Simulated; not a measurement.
# GeCs2F6, RPBE: a self-consistent calculation at fixed positions

Program: an electronic-structure code (development build), plane waves with its own PAW datasets. The cell is a slab in vacuum. It was generated, and needn't be a real material.

## Input

Lengths are in Å, energies in eV and positions fractional. Keys for the starting density, mixing and convergence are left out.

```yaml
crystal:
  lattice:
    - [6.330169, 0.0, 0.0]
    - [-0.125421, -6.4199, 0.0]
    - [0.0, 0.0, 19.7666852]
  atoms:
    - { symbol: Ge, position: [0.099291, 0.901573, 0.43426588] }
    - { symbol: Cs, position: [0.609734, 0.895399, 0.54578732] }
    - { symbol: Cs, position: [0.097992, 0.390735, 0.54721087] }
    - { symbol: F, position: [0.109663, 0.898988, 0.5296924] }
    - { symbol: F, position: [0.304465, 0.094428, 0.43358917] }
    - { symbol: F, position: [0.609246, 0.395735, 0.56998354] }
    - { symbol: F, position: [0.903159, 0.698873, 0.43001646] }
    - { symbol: F, position: [0.29929, 0.701376, 0.43497659] }
    - { symbol: F, position: [0.894821, 0.093347, 0.43367562] }
kpoints:
  mp_grid: { grid: [3, 3, 1], shift: [0.5, 0.0, 0.0] }
magnetization:
  spin_polarized: false
scf:
  occupations: { method: fermi_dirac }
  lower_state_search: "off"
hamiltonian:
  pseudopotentials: { kind: paw }
  xc: rpbe
efield:
  axis: 3
  dipole_correction: true
  amplitude: 0.162
basis:
  ecutwfc: 420
```

## Result

- Free energy: -20529.9038 eV per cell, -2281.1004 eV per atom (its zero depends on the PAW datasets)
- Energy extrapolated to zero smearing: -20529.9025 eV per cell
- Valence electrons: 74
- k-points at the start of the run: 5
- Spin: not polarised

Electrons near each atom are the smooth valence density's integral over a sphere (radii in Å: Ge 1.40, Cs 1.40, F 0.96). The spheres may overlap, only waves up to 11 Å⁻¹ are summed, and the values aren't ionic charges.

| Atom | Electrons |
|---|---|
| Ge 1 | 14.59 |
| Cs 2 | 6.70 |
| Cs 3 | 6.69 |
| F 4 | 6.72 |
| F 5 | 6.71 |
| F 6 | 6.64 |
| F 7 | 6.71 |
| F 8 | 6.70 |
| F 9 | 6.70 |

Long-wave Fourier components of the smooth valence density, as its integral over the cell times exp(-iG·r), in electrons:

| h k l | d, Å | Re | Im |
|---|---|---|---|
| 0 0 1 | 19.767 | -68.0 | -7.71 |
| 0 0 2 | 9.883 | 51.5 | 13.7 |
| 0 0 3 | 6.589 | -28.5 | -16.5 |
| 0 1 0 | 6.420 | 16.9 | 11.9 |
| 1 0 0 | 6.329 | 16.3 | -11.3 |
| 0 1 1 | 6.106 | -9.63 | -19.2 |
| 0 1 -1 | 6.106 | -22.0 | -3.05 |
| 1 0 1 | 6.027 | -21.0 | 2.78 |
| 1 0 -1 | 6.027 | -9.47 | 18.5 |
| 0 1 2 | 5.384 | 1.97 | 23.2 |
| 0 1 -2 | 5.384 | 23.7 | -5.35 |
| 1 0 2 | 5.330 | 22.3 | 4.99 |
| 1 0 -2 | 5.330 | 1.89 | -22.7 |
| 0 0 4 | 4.942 | 4.19 | 15.6 |

This state isn't known to be the ground state.
